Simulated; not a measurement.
# Mn2Cs2C6N6, a composed functional: a self-consistent calculation at fixed positions

Program: an electronic-structure code (development build), plane waves with its own PAW datasets. The cell matches entry 4314775 of the Crystallography Open Database, at 1.026 times its volume per atom.

## Input

Lengths are in Å, energies in eV and positions fractional. Keys for the starting density, mixing and convergence are left out.

```yaml
crystal:
  lattice:
    - [0.0, 5.34911605, 5.34911605]
    - [5.34911605, 0.0, 5.34911605]
    - [5.34911605, 5.34911605, 0.0]
  atoms:
    - { symbol: Mn, position: [0.0, 0.0, 0.0] }
    - { symbol: Mn, position: [0.5, 0.5, 0.5] }
    - { symbol: Cs, position: [0.25, 0.25, 0.25] }
    - { symbol: Cs, position: [0.75, 0.75, 0.75] }
    - { symbol: C, position: [0.68214, 0.31786, 0.31786] }
    - { symbol: C, position: [0.31786, 0.68214, 0.31786] }
    - { symbol: C, position: [0.31786, 0.68214, 0.68214] }
    - { symbol: C, position: [0.68214, 0.31786, 0.68214] }
    - { symbol: C, position: [0.31786, 0.31786, 0.68214] }
    - { symbol: C, position: [0.68214, 0.68214, 0.31786] }
    - { symbol: "N", position: [0.79359, 0.20641, 0.20641] }
    - { symbol: "N", position: [0.20641, 0.79359, 0.20641] }
    - { symbol: "N", position: [0.20641, 0.79359, 0.79359] }
    - { symbol: "N", position: [0.79359, 0.20641, 0.79359] }
    - { symbol: "N", position: [0.20641, 0.20641, 0.79359] }
    - { symbol: "N", position: [0.79359, 0.79359, 0.20641] }
kpoints:
  mp_grid: { grid: [3, 3, 3], shift: [0.0, 0.0, 0.0] }
magnetization:
  spin_polarized: false
scf:
  occupations: { method: fermi_dirac }
  lower_state_search: "off"
hamiltonian:
  pseudopotentials: { kind: paw }
  xc: { exchange: rpw86, correlation: lda }
basis:
  ecutwfc: 420
```

## Result

- Free energy: -23410.9856 eV per cell, -1463.1866 eV per atom (its zero depends on the PAW datasets)
- Energy extrapolated to zero smearing: -23410.8078 eV per cell
- Valence electrons: 102
- k-points at the start of the run: 4
- Spin: not polarised

Electrons near each atom are the smooth valence density's integral over a sphere (radii in Å: Mn 1.40, Cs 1.40, C 1.06, N 1.02). The spheres may overlap, only waves up to 11 Å⁻¹ are summed, and the values aren't ionic charges.

| Atom | Electrons |
|---|---|
| Mn 1 | 14.14 |
| Mn 2 | 15.89 |
| Cs 3 | 6.65 |
| Cs 4 | 6.65 |
| C 5 | 4.56 |
| C 6 | 4.56 |
| C 7 | 4.56 |
| C 8 | 4.56 |
| C 9 | 4.56 |
| C 10 | 4.56 |
| N 11 | 5.28 |
| N 12 | 5.28 |
| N 13 | 5.28 |
| N 14 | 5.28 |
| N 15 | 5.28 |
| N 16 | 5.28 |

Long-wave Fourier components of the smooth valence density, as its integral over the cell times exp(-iG·r), in electrons:

| h k l | d, Å | Re | Im |
|---|---|---|---|
| 0 0 1 | 6.177 | -1.33 | 0.00 |
| 0 1 0 | 6.177 | -1.33 | 0.00 |
| 1 0 0 | 6.177 | -1.33 | 0.00 |
| 1 1 1 | 6.177 | -1.33 | 0.00 |
| 0 1 1 | 5.349 | 33.4 | 0.00 |
| 1 0 1 | 5.349 | 33.4 | 0.00 |
| 1 1 0 | 5.349 | 33.4 | 0.00 |
| 0 1 -1 | 3.782 | 24.8 | 0.00 |
| 1 0 -1 | 3.782 | 24.8 | 0.00 |
| 1 1 2 | 3.782 | 24.8 | 0.00 |
| 1 2 1 | 3.782 | 24.8 | 0.00 |
| 1 -1 0 | 3.782 | 24.8 | 0.00 |
| 2 1 1 | 3.782 | 24.8 | 0.00 |
| 0 1 2 | 3.226 | -0.97 | 0.00 |

This state isn't known to be the ground state.
